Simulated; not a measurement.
# Te4Ti5, r2SCAN: a self-consistent calculation at fixed positions

Program: an electronic-structure code (development build), plane waves with its own PAW datasets. The cell matches entry 2310397 of the Crystallography Open Database, at 1.029 times its volume per atom.

## Input

Lengths are in Å, energies in eV and positions fractional. Keys for the starting density, mixing and convergence are left out.

```yaml
crystal:
  lattice:
    - [0.0, 0.0, 3.807566]
    - [5.129918, -5.129918, 1.903783]
    - [5.129918, 5.129918, -1.903783]
  atoms:
    - { symbol: Te, position: [0.2797, 0.7792, 0.3386] }
    - { symbol: Te, position: [0.0589, 0.6614, 0.7792] }
    - { symbol: Te, position: [0.7203, 0.2208, 0.6614] }
    - { symbol: Te, position: [0.9411, 0.3386, 0.2208] }
    - { symbol: Ti, position: [0.0, 0.0, 0.0] }
    - { symbol: Ti, position: [0.3752, 0.9392, 0.6896] }
    - { symbol: Ti, position: [0.3144, 0.3104, 0.9392] }
    - { symbol: Ti, position: [0.6248, 0.0608, 0.3104] }
    - { symbol: Ti, position: [0.6856, 0.6896, 0.0608] }
kpoints:
  mp_grid: { grid: [5, 3, 3], shift: [0.0, 0.5, 0.5] }
magnetization:
  spin_polarized: false
scf:
  occupations: { method: fermi_dirac }
  lower_state_search: "off"
hamiltonian:
  pseudopotentials: { kind: paw }
  xc: r2scan
basis:
  ecutwfc: 500
```

## Result

- Free energy: -40508.1490 eV per cell, -4500.9054 eV per atom (its zero depends on the PAW datasets)
- Energy extrapolated to zero smearing: -40508.0304 eV per cell
- Valence electrons: 124
- k-points at the start of the run: 23
- Spin: not polarised

Electrons near each atom are the smooth valence density's integral over a sphere (radii in Å: Te 1.40, Ti 1.40). The spheres may overlap, only waves up to 11 Å⁻¹ are summed, and the values aren't ionic charges.

| Atom | Electrons |
|---|---|
| Te 1 | 14.29 |
| Te 2 | 14.29 |
| Te 3 | 14.29 |
| Te 4 | 14.29 |
| Ti 5 | 10.86 |
| Ti 6 | 10.83 |
| Ti 7 | 10.83 |
| Ti 8 | 10.83 |
| Ti 9 | 10.83 |

Long-wave Fourier components of the smooth valence density, as its integral over the cell times exp(-iG·r), in electrons:

| h k l | d, Å | Re | Im |
|---|---|---|---|
| 0 0 1 | 7.255 | 13.0 | 0.00 |
| 0 1 0 | 7.255 | 13.0 | 0.00 |
| 0 1 -1 | 5.130 | -8.54 | 0.00 |
| 0 1 1 | 5.130 | -8.54 | 0.00 |
| 0 0 2 | 3.627 | -21.5 | 0.00 |
| 0 2 0 | 3.627 | -21.5 | 0.00 |
| 1 0 0 | 3.570 | 6.04 | 0.00 |
| 1 0 -1 | 3.570 | 6.04 | 0.00 |
| 1 1 0 | 3.570 | 6.04 | 0.00 |
| 1 1 -1 | 3.570 | 6.04 | 0.00 |
| 0 1 -2 | 3.244 | 11.5 | 0.00 |
| 0 2 -1 | 3.244 | -8.44 | 0.00 |
| 0 1 2 | 3.244 | -8.44 | 0.00 |
| 0 2 1 | 3.244 | 11.5 | 0.00 |

This state isn't known to be the ground state.
